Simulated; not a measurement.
# Ba2Na2O6B2, PBE: a self-consistent calculation at fixed positions

Program: an electronic-structure code (development build), plane waves with its own PAW datasets. The cell is strained, with displaced atoms. It was generated, and needn't be a real material.

## Input

Lengths are in Å, energies in eV and positions fractional. Keys for the starting density, mixing and convergence are left out.

```yaml
crystal:
  lattice:
    - [4.851034, 2.859691, -0.078667]
    - [4.857897, -2.871499, -0.012396]
    - [1.023489, 0.071637, -6.373473]
  atoms:
    - { symbol: Ba, position: [0.677656, 0.647099, 0.254934] }
    - { symbol: Ba, position: [0.336681, 0.341392, 0.751358] }
    - { symbol: Na, position: [0.016866, 0.012486, 0.99533] }
    - { symbol: Na, position: [0.960936, 0.997315, 0.498079] }
    - { symbol: O, position: [0.807134, 0.798552, 0.80066] }
    - { symbol: O, position: [0.176647, 0.227145, 0.184968] }
    - { symbol: O, position: [0.793602, 0.382881, 0.730341] }
    - { symbol: O, position: [0.599736, 0.184787, 0.303324] }
    - { symbol: O, position: [0.176418, 0.625499, 0.278046] }
    - { symbol: O, position: [0.40113, 0.806586, 0.691066] }
    - { symbol: B, position: [0.702054, 0.62752, 0.768647] }
    - { symbol: B, position: [0.339999, 0.32791, 0.247306] }
kpoints:
  mp_grid: { grid: [4, 4, 3], shift: [0.0, 0.0, 0.0] }
magnetization:
  spin_polarized: false
scf:
  occupations: { method: methfessel_paxton, width: 0.0557 }
  lower_state_search: "off"
hamiltonian:
  pseudopotentials: { kind: paw }
  xc: pbe
total_charge: 1
basis:
  ecutwfc: 420
```

## Result

- Free energy: -18607.7395 eV per cell, -1550.6450 eV per atom (its zero depends on the PAW datasets)
- Energy extrapolated to zero smearing: -18607.7395 eV per cell
- Valence electrons: 79
- k-points at the start of the run: 26
- Spin: not polarised

Electrons near each atom are the smooth valence density's integral over a sphere (radii in Å: Ba 1.40, Na 1.40, O 0.95, B 1.15). The spheres may overlap, only waves up to 11 Å⁻¹ are summed, and the values aren't ionic charges.

| Atom | Electrons |
|---|---|
| Ba 1 | 7.32 |
| Ba 2 | 7.32 |
| Na 3 | 8.28 |
| Na 4 | 8.34 |
| O 5 | 5.75 |
| O 6 | 5.75 |
| O 7 | 5.91 |
| O 8 | 5.80 |
| O 9 | 5.66 |
| O 10 | 5.56 |
| B 11 | 5.09 |
| B 12 | 4.81 |

Long-wave Fourier components of the smooth valence density, as its integral over the cell times exp(-iG·r), in electrons:

| h k l | d, Å | Re | Im |
|---|---|---|---|
| 0 0 1 | 6.362 | -1.50 | 0.26 |
| 0 1 0 | 4.930 | 4.58 | -0.92 |
| 1 0 0 | 4.903 | 6.98 | 2.17 |
| 1 1 0 | 4.786 | 5.61 | 1.26 |
| 1 1 1 | 4.176 | 2.27 | -2.43 |
| 1 0 1 | 4.099 | -2.45 | -3.75 |
| 0 1 1 | 4.029 | -5.06 | -1.31 |
| 0 1 -1 | 3.777 | 6.16 | -1.97 |
| 1 0 -1 | 3.699 | 10.8 | -1.55 |
| 1 1 -1 | 3.549 | -11.4 | -4.51 |
| 0 0 2 | 3.181 | -19.8 | 0.75 |
| 1 1 2 | 2.882 | 6.05 | 0.41 |
| 1 -1 0 | 2.865 | 14.4 | 0.55 |
| 1 0 2 | 2.808 | 9.81 | -0.17 |

This state isn't known to be the ground state.
